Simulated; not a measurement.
# ClAu3, r2SCAN with spin-orbit coupling: a self-consistent calculation at fixed positions

Program: an electronic-structure code (development build), plane waves with its own PAW datasets. The cell is a known structure type with other elements put in, at an estimated volume. It was generated, and needn't be a real material.

## Input

Lengths are in Å, energies in eV and positions fractional. Keys for the starting density, mixing and convergence are left out.

```yaml
crystal:
  lattice:
    - [2.94638, 0.0, 0.0]
    - [0.0, 4.729096, 0.0]
    - [0.0, 0.0, 5.107189]
  atoms:
    - { symbol: Cl, position: [0.0, 0.0, 0.97512] }
    - { symbol: Au, position: [0.5, 0.0, 0.5] }
    - { symbol: Au, position: [0.0, 0.5, 0.64808] }
    - { symbol: Au, position: [0.5, 0.5, 0.16016] }
kpoints:
  mp_grid: { grid: [6, 4, 4], shift: [0.0, 0.5, 0.5] }
magnetization:
  noncollinear: true
  spin_orbit: true
scf:
  occupations: { method: fermi_dirac }
hamiltonian:
  pseudopotentials: { kind: paw_fr }
  xc: r2scan
basis:
  ecutwfc: 500
```

## Result

- Free energy: -40497.8205 eV per cell, -10124.4551 eV per atom (its zero depends on the PAW datasets)
- Energy extrapolated to zero smearing: -40497.8111 eV per cell
- Valence electrons: 64
- k-points at the start of the run: 16
- Spin: spinor wavefunctions, with every site's spin moment under 0.01 μB

Electrons near each atom are the smooth valence density's integral over a sphere (radii in Å: Cl 1.28, Au 1.40). The spheres may overlap, only waves up to 11 Å⁻¹ are summed, and the values aren't ionic charges.

| Atom | Electrons |
|---|---|
| Cl 1 | 6.23 |
| Au 2 | 17.76 |
| Au 3 | 17.80 |
| Au 4 | 17.73 |

Long-wave Fourier components of the smooth valence density, as its integral over the cell times exp(-iG·r), in electrons:

| h k l | d, Å | Re | Im |
|---|---|---|---|
| 0 0 1 | 5.107 | -11.4 | 0.14 |
| 0 1 0 | 4.729 | -10.1 | 0.00 |
| 0 1 1 | 3.470 | -8.11 | 1.24 |
| 0 1 -1 | 3.470 | -8.11 | -1.24 |
| 1 0 0 | 2.946 | -8.18 | 0.00 |
| 0 0 2 | 2.554 | 5.43 | -17.7 |
| 1 0 1 | 2.552 | 1.30 | 16.8 |
| 1 0 -1 | 2.552 | 1.30 | -16.8 |
| 1 1 0 | 2.501 | -7.19 | 0.00 |
| 1 -1 0 | 2.501 | -7.19 | 0.00 |
| 0 2 0 | 2.365 | 29.6 | 0.00 |
| 0 1 2 | 2.247 | 16.5 | 16.4 |
| 0 1 -2 | 2.247 | 16.5 | -16.4 |
| 1 1 1 | 2.246 | 20.0 | -13.7 |

This state isn't known to be the ground state.
